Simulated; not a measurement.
# S8Hg2Sn2, r2SCAN: a self-consistent calculation at fixed positions

Program: an electronic-structure code (development build), plane waves with its own PAW datasets. The cell is a slab in vacuum. It was generated, and needn't be a real material.

## Input

Lengths are in Å, energies in eV and positions fractional. Keys for the starting density, mixing and convergence are left out.

```yaml
crystal:
  lattice:
    - [6.154444, 0.0, 0.0]
    - [0.203233, -8.183044, 0.0]
    - [0.0, 0.0, 17.461098]
  atoms:
    - { symbol: S, position: [0.548094, 0.469241, 0.261012] }
    - { symbol: S, position: [0.616943, 0.652819, 0.052124] }
    - { symbol: S, position: [0.132693, 0.762603, 0.165156] }
    - { symbol: S, position: [0.02242, 0.345666, 0.149723] }
    - { symbol: S, position: [0.351867, 0.809823, 0.371453] }
    - { symbol: S, position: [0.018481, 0.456931, 0.343997] }
    - { symbol: Hg, position: [0.089658, 0.06096, 0.152349] }
    - { symbol: Hg, position: [0.694416, 0.633919, 0.361545] }
    - { symbol: S, position: [0.861977, 0.086315, 0.27666] }
    - { symbol: S, position: [0.310611, 0.02584, 0.038764] }
    - { symbol: Sn, position: [0.863361, 0.351188, 0.259366] }
    - { symbol: Sn, position: [0.293716, 0.770416, 0.059314] }
kpoints:
  mp_grid: { grid: [3, 3, 1], shift: [0.5, 0.5, 0.0] }
magnetization:
  spin_polarized: false
scf:
  occupations: { method: fermi_dirac, width: 0.0916 }
  lower_state_search: "off"
hamiltonian:
  pseudopotentials: { kind: paw }
  xc: r2scan
basis:
  ecutwfc: 500
```

## Result

- Free energy: -46969.4758 eV per cell, -3914.1230 eV per atom (its zero depends on the PAW datasets)
- Energy extrapolated to zero smearing: -46969.3279 eV per cell
- Valence electrons: 116
- k-points at the start of the run: 5
- Spin: not polarised

Electrons near each atom are the smooth valence density's integral over a sphere (radii in Å: S 1.32, Hg 1.40, Sn 1.40). The spheres may overlap, only waves up to 11 Å⁻¹ are summed, and the values aren't ionic charges.

| Atom | Electrons |
|---|---|
| S 1 | 5.48 |
| S 2 | 5.27 |
| S 3 | 5.49 |
| S 4 | 5.52 |
| S 5 | 4.91 |
| S 6 | 5.74 |
| Hg 7 | 18.71 |
| Hg 8 | 18.60 |
| S 9 | 5.35 |
| S 10 | 5.49 |
| Sn 11 | 13.54 |
| Sn 12 | 12.97 |

Long-wave Fourier components of the smooth valence density, as its integral over the cell times exp(-iG·r), in electrons:

| h k l | d, Å | Re | Im |
|---|---|---|---|
| 0 0 1 | 17.461 | 19.5 | -83.5 |
| 0 0 2 | 8.730 | -20.8 | -9.15 |
| 0 1 0 | 8.183 | -5.41 | 13.4 |
| 0 1 1 | 7.410 | 21.3 | 8.21 |
| 0 1 -1 | 7.410 | 20.9 | -6.94 |
| 1 0 0 | 6.152 | 16.3 | -0.10 |
| 0 1 2 | 5.971 | 0.09 | -5.69 |
| 0 1 -2 | 5.971 | 19.4 | 51.4 |
| 0 0 3 | 5.820 | 14.0 | -16.5 |
| 1 0 1 | 5.803 | 14.8 | -46.9 |
| 1 0 -1 | 5.803 | -0.65 | -8.45 |
| 1 0 2 | 5.029 | -52.7 | -37.3 |
| 1 0 -2 | 5.029 | 12.4 | -1.43 |
| 1 1 0 | 4.977 | 18.6 | -55.5 |

This state isn't known to be the ground state.
